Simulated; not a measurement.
# Pt2DySi2, PBE +U: a self-consistent calculation at fixed positions

Program: an electronic-structure code (development build), plane waves with its own PAW datasets. The cell is strained, with displaced atoms. It was generated, and needn't be a real material.

## Input

Lengths are in Å, energies in eV and positions fractional. Keys for the starting density, mixing and convergence are left out.

```yaml
crystal:
  lattice:
    - [-0.013229, 4.14761, -0.002935]
    - [4.132519, -0.013229, -0.009415]
    - [2.070768, 2.070658, -4.90301]
  atoms:
    - { symbol: Pt, position: [0.728467, 0.234696, 0.47622], spin: 0.0 }
    - { symbol: Pt, position: [0.273176, 0.736469, 0.503608], spin: 0.0 }
    - { symbol: Dy, position: [0.991731, 0.960617, 0.033738], spin: 5.0 }
    - { symbol: Si, position: [0.380472, 0.437108, 0.186768], spin: 0.0 }
    - { symbol: Si, position: [0.561032, 0.563924, 0.749089], spin: 0.0 }
kpoints:
  mp_grid: { grid: [5, 5, 4], shift: [0.5, 0.5, 0.0] }
magnetization:
  spin_polarized: true
  magnetic_field: -7.88
scf:
  occupations: { method: fermi_dirac, width: 0.0164 }
hamiltonian:
  pseudopotentials: { kind: paw }
  xc: pbe
  hubbard:
    projectors: all-electron-ortho-atomic
    sites: [{ species: Dy, l: f, u_eff: 3.95 }]
basis:
  ecutwfc: 420
```

## Result

- Free energy: -36925.9254 eV per cell, -7385.1851 eV per atom (its zero depends on the PAW datasets)
- Energy extrapolated to zero smearing: -36925.9239 eV per cell
- Valence electrons: 64
- k-points at the start of the run: 51
- Spin: collinear
- Total spin moment of the cell: about -5.1 μB

Electrons near each atom are the smooth valence density's integral over a sphere (radii in Å: Pt 1.40, Dy 1.40, Si 1.40). The spheres may overlap, only waves up to 11 Å⁻¹ are summed, and the values aren't ionic charges. The spin moments are the program's own, from other spheres that don't overlap.

| Atom | Electrons | Spin moment, μB |
|---|---|---|
| Pt 1 | 17.25 | -0.01 |
| Pt 2 | 17.36 | -0.01 |
| Dy 3 | 17.79 | -4.98 |
| Si 4 | 3.86 | 0.00 |
| Si 5 | 4.38 | 0.00 |

Eigenvalues of the Hubbard occupation matrices (spin up; spin down):

- Dy 3 4f: 0.01 0.01 0.01 0.01 0.04 1.00 1.00; 1.00 1.00 1.00 1.00 1.00 1.00 1.00

Long-wave Fourier components of the smooth valence density, as its integral over the cell times exp(-iG·r), in electrons:

| h k l | d, Å | Re | Im |
|---|---|---|---|
| 0 0 1 | 4.897 | -12.4 | -5.08 |
| 1 0 1 | 3.821 | 17.9 | -2.96 |
| 1 0 0 | 3.817 | 7.76 | 0.18 |
| 0 1 1 | 3.814 | 10.1 | -0.25 |
| 0 1 0 | 3.801 | 10.8 | 3.59 |
| 1 -1 0 | 2.937 | -7.00 | 0.08 |
| 1 1 1 | 2.918 | -6.55 | -1.24 |
| 0 1 2 | 2.567 | 14.8 | -0.92 |
| 1 0 2 | 2.567 | 5.08 | -4.35 |
| 1 0 -1 | 2.563 | 11.9 | 2.81 |
| 0 1 -1 | 2.556 | 11.5 | 4.87 |
| 1 -1 -1 | 2.521 | 28.6 | -2.72 |
| 1 -1 1 | 2.516 | 27.8 | -4.72 |
| 1 1 2 | 2.511 | 27.1 | 2.04 |

This state isn't known to be the ground state. An open f shell has many self-consistent states, and a run often ends in a higher one.
